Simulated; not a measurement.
# O6LaNbBa2, BLYP: a self-consistent calculation at fixed positions

Program: an electronic-structure code (development build), plane waves with its own PAW datasets. The cell is a known structure type with other elements put in, at an estimated volume. It was generated, and needn't be a real material.

## Input

Lengths are in Å, energies in eV and positions fractional. Keys for the starting density, mixing and convergence are left out.

```yaml
crystal:
  lattice:
    - [3.072498, 3.065541, 4.329985]
    - [3.072498, -3.065541, 4.329985]
    - [3.092761, 3.065541, -4.329985]
  atoms:
    - { symbol: O, position: [0.292, 0.953, 0.193] }
    - { symbol: O, position: [0.24, 0.515, 0.807] }
    - { symbol: O, position: [0.708, 0.047, 0.807] }
    - { symbol: O, position: [0.76, 0.485, 0.193] }
    - { symbol: La, position: [0.0, 0.5, 0.5] }
    - { symbol: O, position: [0.276, 0.547, 0.271] }
    - { symbol: O, position: [0.724, 0.453, 0.729] }
    - { symbol: Nb, position: [0.5, 0.5, 0.0] }
    - { symbol: Ba, position: [0.7509, 0.9981, 0.2472] }
    - { symbol: Ba, position: [0.2491, 0.0019, 0.7528] }
kpoints:
  mp_grid: { grid: [4, 4, 4], shift: [0.0, 0.0, 0.0] }
magnetization:
  spin_polarized: false
scf:
  occupations: { method: fermi_dirac }
  lower_state_search: "off"
hamiltonian:
  pseudopotentials: { kind: paw }
  xc: blyp
basis:
  ecutwfc: 420
```

## Result

- Free energy: -26203.1862 eV per cell, -2620.3186 eV per atom (its zero depends on the PAW datasets)
- Energy extrapolated to zero smearing: -26203.1862 eV per cell
- Valence electrons: 80
- k-points at the start of the run: 24
- Spin: not polarised

Electrons near each atom are the smooth valence density's integral over a sphere (radii in Å: O 0.95, La 1.40, Nb 1.40, Ba 1.40). The spheres may overlap, only waves up to 11 Å⁻¹ are summed, and the values aren't ionic charges.

| Atom | Electrons |
|---|---|
| O 1 | 5.72 |
| O 2 | 5.72 |
| O 3 | 5.72 |
| O 4 | 5.72 |
| La 5 | 8.36 |
| O 6 | 5.73 |
| O 7 | 5.73 |
| Nb 8 | 12.13 |
| Ba 9 | 7.34 |
| Ba 10 | 7.34 |

Long-wave Fourier components of the smooth valence density, as its integral over the cell times exp(-iG·r), in electrons:

| h k l | d, Å | Re | Im |
|---|---|---|---|
| 0 0 1 | 5.028 | 9.03 | 0.00 |
| 1 1 0 | 5.017 | 7.99 | 0.00 |
| 0 1 -1 | 5.004 | -6.36 | 0.00 |
| 1 0 0 | 5.004 | -6.36 | 0.00 |
| 1 0 1 | 4.347 | -14.9 | 0.00 |
| 0 1 0 | 4.347 | -14.9 | 0.00 |
| 1 1 -1 | 4.330 | 14.3 | 0.00 |
| 1 1 1 | 3.083 | 8.73 | 0.00 |
| 0 1 -2 | 3.070 | -9.81 | 0.00 |
| 1 0 -1 | 3.070 | -9.81 | 0.00 |
| 1 -1 1 | 3.066 | 9.21 | 0.00 |
| 2 1 0 | 3.065 | -10.4 | 0.00 |
| 1 2 -1 | 3.065 | -10.4 | 0.00 |
| 0 1 1 | 2.626 | 2.57 | 0.00 |

This state isn't known to be the ground state.
